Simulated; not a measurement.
# Ca2Cr4O8, PBE +U: a self-consistent calculation at fixed positions

Program: an electronic-structure code (development build), plane waves with its own PAW datasets. The cell is a known structure type with other elements put in, at an estimated volume. It was generated, and needn't be a real material.

## Input

Lengths are in Å, energies in eV and positions fractional. Keys for the starting density, mixing and convergence are left out.

```yaml
crystal:
  lattice:
    - [4.90708967, 0.0, 0.0]
    - [-2.45354483, 4.24966812, 0.0]
    - [0.0, 0.0, 8.25321813]
  atoms:
    - { symbol: Ca, position: [0.0, 0.0, 0.25] }
    - { symbol: Ca, position: [0.0, 0.0, 0.75] }
    - { symbol: Cr, position: [0.3333, 0.6667, 0.05], spin: 3.0 }
    - { symbol: Cr, position: [0.6666, 0.3333, 0.55], spin: 3.0 }
    - { symbol: Cr, position: [0.3333, 0.6667, 0.45], spin: 3.0 }
    - { symbol: Cr, position: [0.6667, 0.3334, 0.95], spin: 3.0 }
    - { symbol: O, position: [0.3333, 0.6667, 0.25] }
    - { symbol: O, position: [0.6666, 0.3333, 0.75] }
    - { symbol: O, position: [0.6667, 0.0, 0.0] }
    - { symbol: O, position: [0.6667, 0.6667, 0.5] }
    - { symbol: O, position: [0.0, 0.6667, 0.0] }
    - { symbol: O, position: [0.3333, 0.0, 0.5] }
    - { symbol: O, position: [0.3333, 0.3333, 0.0] }
    - { symbol: O, position: [0.0, 0.3333, 0.5] }
kpoints:
  mp_grid: { grid: [4, 4, 2], shift: [0.0, 0.0, 0.0] }
magnetization:
  spin_polarized: true
scf:
  occupations: { method: fermi_dirac, width: 0.0129 }
  lower_state_search: full
hamiltonian:
  pseudopotentials: { kind: paw }
  xc: pbe
  hubbard:
    projectors: all-electron-ortho-atomic
    sites: [{ species: Cr, l: d, u_eff: 3.69 }]
basis:
  ecutwfc: 420
```

## Result

- Free energy: -21671.3800 eV per cell, -1547.9557 eV per atom (its zero depends on the PAW datasets)
- Energy extrapolated to zero smearing: -21671.3782 eV per cell
- Valence electrons: 124
- k-points at the start of the run: 20
- Spin: collinear
- Total spin moment of the cell: about 0.0 μB

Electrons near each atom are the smooth valence density's integral over a sphere (radii in Å: Ca 1.40, Cr 1.40, O 0.95). The spheres may overlap, only waves up to 11 Å⁻¹ are summed, and the values aren't ionic charges. The spin moments are the program's own, from other spheres that don't overlap.

| Atom | Electrons | Spin moment, μB |
|---|---|---|
| Ca 1 | 8.36 | 0.00 |
| Ca 2 | 8.36 | 0.00 |
| Cr 3 | 16.63 | 1.80 |
| Cr 4 | 16.63 | -1.80 |
| Cr 5 | 16.63 | -1.80 |
| Cr 6 | 16.63 | 1.80 |
| O 7 | 6.01 | 0.00 |
| O 8 | 6.01 | 0.00 |
| O 9 | 5.95 | -0.01 |
| O 10 | 5.95 | 0.01 |
| O 11 | 5.95 | -0.03 |
| O 12 | 5.96 | 0.01 |
| O 13 | 5.95 | -0.01 |
| O 14 | 5.95 | 0.03 |

Long-wave Fourier components of the smooth valence density, as its integral over the cell times exp(-iG·r), in electrons:

| h k l | d, Å | Re | Im |
|---|---|---|---|
| 0 1 0 | 4.250 | -13.3 | 0.00 |
| 1 0 0 | 4.250 | -13.3 | 0.00 |
| 1 -1 0 | 4.250 | -13.3 | -0.01 |
| 0 0 2 | 4.127 | 42.7 | 0.00 |
| 0 1 1 | 3.778 | 20.2 | 0.00 |
| 0 1 -1 | 3.778 | -20.2 | 0.00 |
| 1 0 1 | 3.778 | -20.1 | 0.00 |
| 1 0 -1 | 3.778 | 20.1 | 0.01 |
| 1 -1 1 | 3.778 | 20.2 | 0.01 |
| 1 -1 -1 | 3.778 | -20.2 | 0.00 |
| 0 1 2 | 2.961 | -21.5 | 0.01 |
| 0 1 -2 | 2.961 | -21.5 | -0.01 |
| 1 0 2 | 2.961 | -21.5 | 0.00 |
| 1 0 -2 | 2.961 | -21.5 | 0.00 |

This state isn't known to be the ground state.
